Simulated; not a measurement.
# Sn3Rh3Ho3, PBE: a self-consistent calculation at fixed positions

Program: an electronic-structure code (development build), plane waves with its own PAW datasets. The cell is a slab in vacuum. It was generated, and needn't be a real material.

## Input

Lengths are in Å, energies in eV and positions fractional. Keys for the starting density, mixing and convergence are left out.

```yaml
crystal:
  lattice:
    - [7.735982, 0.0, 0.0]
    - [3.907302, -6.703539, 0.0]
    - [0.0, 0.0, 19.26804076]
  atoms:
    - { symbol: Sn, position: [0.268865, 0.712109, 0.54414478] }
    - { symbol: Sn, position: [0.953041, 0.277795, 0.53587425] }
    - { symbol: Sn, position: [0.766103, 0.996203, 0.55099246] }
    - { symbol: Rh, position: [0.02028, 0.006204, 0.47474656] }
    - { symbol: Ho, position: [0.635378, 0.419821, 0.44736269] }
    - { symbol: Ho, position: [0.91367, 0.665614, 0.44114501] }
    - { symbol: Ho, position: [0.39137, 0.00764, 0.45583379] }
    - { symbol: Rh, position: [0.32087, 0.313756, 0.55481444] }
    - { symbol: Rh, position: [0.667931, 0.685408, 0.55885499] }
kpoints:
  mp_grid: { grid: [3, 3, 1], shift: [0.5, 0.0, 0.0] }
magnetization:
  spin_polarized: false
scf:
  occupations: { method: fermi_dirac }
  lower_state_search: "off"
hamiltonian:
  pseudopotentials: { kind: paw }
  xc: pbe
efield:
  axis: 3
  dipole_correction: true
  amplitude: -0.149
basis:
  ecutwfc: 420
```

## Result

- Free energy: -71229.0614 eV per cell, -7914.3402 eV per atom (its zero depends on the PAW datasets)
- Energy extrapolated to zero smearing: -71227.9284 eV per cell
- Valence electrons: 156
- k-points at the start of the run: 5
- Spin: not polarised

Electrons near each atom are the smooth valence density's integral over a sphere (radii in Å: Sn 1.40, Rh 1.40, Ho 1.40). The spheres may overlap, only waves up to 11 Å⁻¹ are summed, and the values aren't ionic charges.

| Atom | Electrons |
|---|---|
| Sn 1 | 12.23 |
| Sn 2 | 12.58 |
| Sn 3 | 12.27 |
| Rh 4 | 16.65 |
| Ho 5 | 18.98 |
| Ho 6 | 18.92 |
| Ho 7 | 18.94 |
| Rh 8 | 15.91 |
| Rh 9 | 16.02 |

Long-wave Fourier components of the smooth valence density, as its integral over the cell times exp(-iG·r), in electrons:

| h k l | d, Å | Re | Im |
|---|---|---|---|
| 0 0 1 | 19.268 | -147 | 0.60 |
| 0 0 2 | 9.634 | 121 | -0.80 |
| 1 1 0 | 6.718 | -3.61 | -10.4 |
| 0 1 0 | 6.704 | 3.43 | 5.72 |
| 1 0 0 | 6.684 | 1.79 | 13.1 |
| 0 0 3 | 6.423 | -84.4 | 0.31 |
| 1 1 1 | 6.343 | -0.86 | 9.25 |
| 1 1 -1 | 6.343 | 5.74 | 11.3 |
| 0 1 1 | 6.331 | -2.66 | -5.43 |
| 0 1 -1 | 6.331 | -5.84 | -4.21 |
| 1 0 1 | 6.314 | 0.77 | -14.4 |
| 1 0 -1 | 6.314 | -5.27 | -8.96 |
| 1 1 2 | 5.510 | 6.91 | -8.06 |
| 1 1 -2 | 5.510 | -5.37 | -11.8 |

This state isn't known to be the ground state.
